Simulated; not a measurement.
# KCrF6Cs2, PBE: a self-consistent calculation at fixed positions

Program: an electronic-structure code (development build), plane waves with its own PAW datasets. The cell is strained, with displaced atoms. It was generated, and needn't be a real material.

## Input

Lengths are in Å, energies in eV and positions fractional. Keys for the starting density, mixing and convergence are left out.

```yaml
crystal:
  lattice:
    - [0.218068, 4.29237, 4.444213]
    - [4.797691, 0.082753, 4.579529]
    - [4.801751, 4.431747, 0.078692]
  atoms:
    - { symbol: K, position: [0.509293, 0.492106, 0.50718] }
    - { symbol: Cr, position: [0.016485, 0.955904, 0.029953] }
    - { symbol: F, position: [0.768725, 0.224619, 0.199326] }
    - { symbol: F, position: [0.186212, 0.795413, 0.240311] }
    - { symbol: F, position: [0.226119, 0.786506, 0.78115] }
    - { symbol: F, position: [0.796261, 0.230714, 0.762184] }
    - { symbol: F, position: [0.234752, 0.219068, 0.778304] }
    - { symbol: F, position: [0.777301, 0.777624, 0.219842] }
    - { symbol: Cs, position: [0.255352, 0.235529, 0.242289] }
    - { symbol: Cs, position: [0.738874, 0.76808, 0.730074] }
kpoints:
  mp_grid: { grid: [4, 4, 4], shift: [0.0, 0.0, 0.0] }
magnetization:
  spin_polarized: false
scf:
  occupations: { method: fermi_dirac }
  lower_state_search: "off"
hamiltonian:
  pseudopotentials: { kind: paw }
  xc: pbe
basis:
  ecutwfc: 420
```

## Result

- Free energy: -21115.6605 eV per cell, -2111.5660 eV per atom (its zero depends on the PAW datasets)
- Energy extrapolated to zero smearing: -21115.4605 eV per cell
- Valence electrons: 83
- k-points at the start of the run: 36
- Spin: not polarised

Electrons near each atom are the smooth valence density's integral over a sphere (radii in Å: K 1.40, Cr 1.40, F 0.96, Cs 1.40). The spheres may overlap, only waves up to 11 Å⁻¹ are summed, and the values aren't ionic charges.

| Atom | Electrons |
|---|---|
| K 1 | 7.94 |
| Cr 2 | 14.41 |
| F 3 | 6.68 |
| F 4 | 6.81 |
| F 5 | 6.69 |
| F 6 | 6.69 |
| F 7 | 6.68 |
| F 8 | 6.72 |
| Cs 9 | 6.71 |
| Cs 10 | 6.71 |

Long-wave Fourier components of the smooth valence density, as its integral over the cell times exp(-iG·r), in electrons:

| h k l | d, Å | Re | Im |
|---|---|---|---|
| 1 1 1 | 5.318 | 13.2 | 0.27 |
| 0 0 1 | 5.209 | 10.6 | -1.53 |
| 0 1 0 | 5.194 | 13.0 | 2.34 |
| 1 0 0 | 4.995 | 11.8 | -0.51 |
| 0 1 1 | 4.682 | 21.1 | -1.03 |
| 1 1 0 | 4.469 | 20.3 | 1.53 |
| 1 0 1 | 4.316 | 20.6 | -4.86 |
| 1 2 1 | 3.312 | 12.4 | 1.79 |
| 1 1 2 | 3.256 | 12.6 | -1.94 |
| 1 0 -1 | 3.159 | 11.0 | 1.89 |
| 0 1 -1 | 3.127 | 9.97 | 3.79 |
| 1 -1 0 | 3.098 | 11.3 | -6.25 |
| 2 1 1 | 3.082 | 11.5 | 0.14 |
| 1 2 2 | 2.865 | -0.74 | 0.38 |

This state isn't known to be the ground state.
